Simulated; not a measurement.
# Ge2Cl6Rb2, PBE with spin-orbit coupling: a self-consistent calculation at fixed positions

Program: an electronic-structure code (development build), plane waves with its own PAW datasets. The cell matches entry 7221358 of the Crystallography Open Database, at 1.001 times its volume per atom.

## Input

Lengths are in Å, energies in eV and positions fractional. Keys for the starting density, mixing and convergence are left out.

```yaml
crystal:
  lattice:
    - [7.990756, 0.0, 0.0]
    - [0.0, 6.943395, 0.0]
    - [-1.632313, 0.0, 5.567651]
  atoms:
    - { symbol: Ge, position: [0.1205, 0.25, 0.0738] }
    - { symbol: Ge, position: [0.8795, 0.75, 0.9262] }
    - { symbol: Cl, position: [0.1256, 0.25, 0.6761] }
    - { symbol: Cl, position: [0.8744, 0.75, 0.3239] }
    - { symbol: Cl, position: [0.3233, 0.0062, 0.1878] }
    - { symbol: Cl, position: [0.6767, 0.5062, 0.8122] }
    - { symbol: Cl, position: [0.6767, 0.9938, 0.8122] }
    - { symbol: Cl, position: [0.3233, 0.4938, 0.1878] }
    - { symbol: Rb, position: [0.7057, 0.25, 0.3257] }
    - { symbol: Rb, position: [0.2943, 0.75, 0.6743] }
kpoints:
  mp_grid: { grid: [3, 3, 3], shift: [0.5, 0.0, 0.5] }
magnetization:
  noncollinear: true
  spin_orbit: true
scf:
  occupations: { method: cold, width: 0.0417 }
hamiltonian:
  pseudopotentials: { kind: paw_fr }
  xc: pbe
basis:
  ecutwfc: 420
```

## Result

- Free energy: -21616.1996 eV per cell, -2161.6200 eV per atom (its zero depends on the PAW datasets)
- Energy extrapolated to zero smearing: -21616.1996 eV per cell
- Valence electrons: 88
- k-points at the start of the run: 10
- Spin: spinor wavefunctions, with every site's spin moment under 0.01 μB

Electrons near each atom are the smooth valence density's integral over a sphere (radii in Å: Ge 1.40, Cl 1.28, Rb 1.40). The spheres may overlap, only waves up to 11 Å⁻¹ are summed, and the values aren't ionic charges.

| Atom | Electrons |
|---|---|
| Ge 1 | 12.78 |
| Ge 2 | 12.78 |
| Cl 3 | 6.22 |
| Cl 4 | 6.22 |
| Cl 5 | 6.23 |
| Cl 6 | 6.23 |
| Cl 7 | 6.23 |
| Cl 8 | 6.23 |
| Rb 9 | 7.44 |
| Rb 10 | 7.44 |

Long-wave Fourier components of the smooth valence density, as its integral over the cell times exp(-iG·r), in electrons:

| h k l | d, Å | Re | Im |
|---|---|---|---|
| 1 0 0 | 7.668 | 12.2 | 0.00 |
| 0 0 1 | 5.568 | 19.1 | 0.00 |
| 1 0 -1 | 5.264 | 17.3 | 0.00 |
| 1 1 0 | 5.147 | -12.4 | 0.00 |
| 1 -1 0 | 5.147 | 12.4 | 0.00 |
| 0 1 1 | 4.344 | -12.3 | 0.00 |
| 0 1 -1 | 4.344 | 12.3 | 0.00 |
| 1 1 -1 | 4.195 | -18.0 | 0.00 |
| 1 -1 -1 | 4.195 | 18.0 | 0.00 |
| 1 0 1 | 4.002 | 2.40 | 0.00 |
| 2 0 0 | 3.834 | -19.1 | 0.00 |
| 2 0 -1 | 3.678 | -5.64 | 0.00 |
| 0 2 0 | 3.472 | -22.0 | 0.00 |
| 1 1 1 | 3.467 | -13.1 | 0.00 |

This state isn't known to be the ground state.
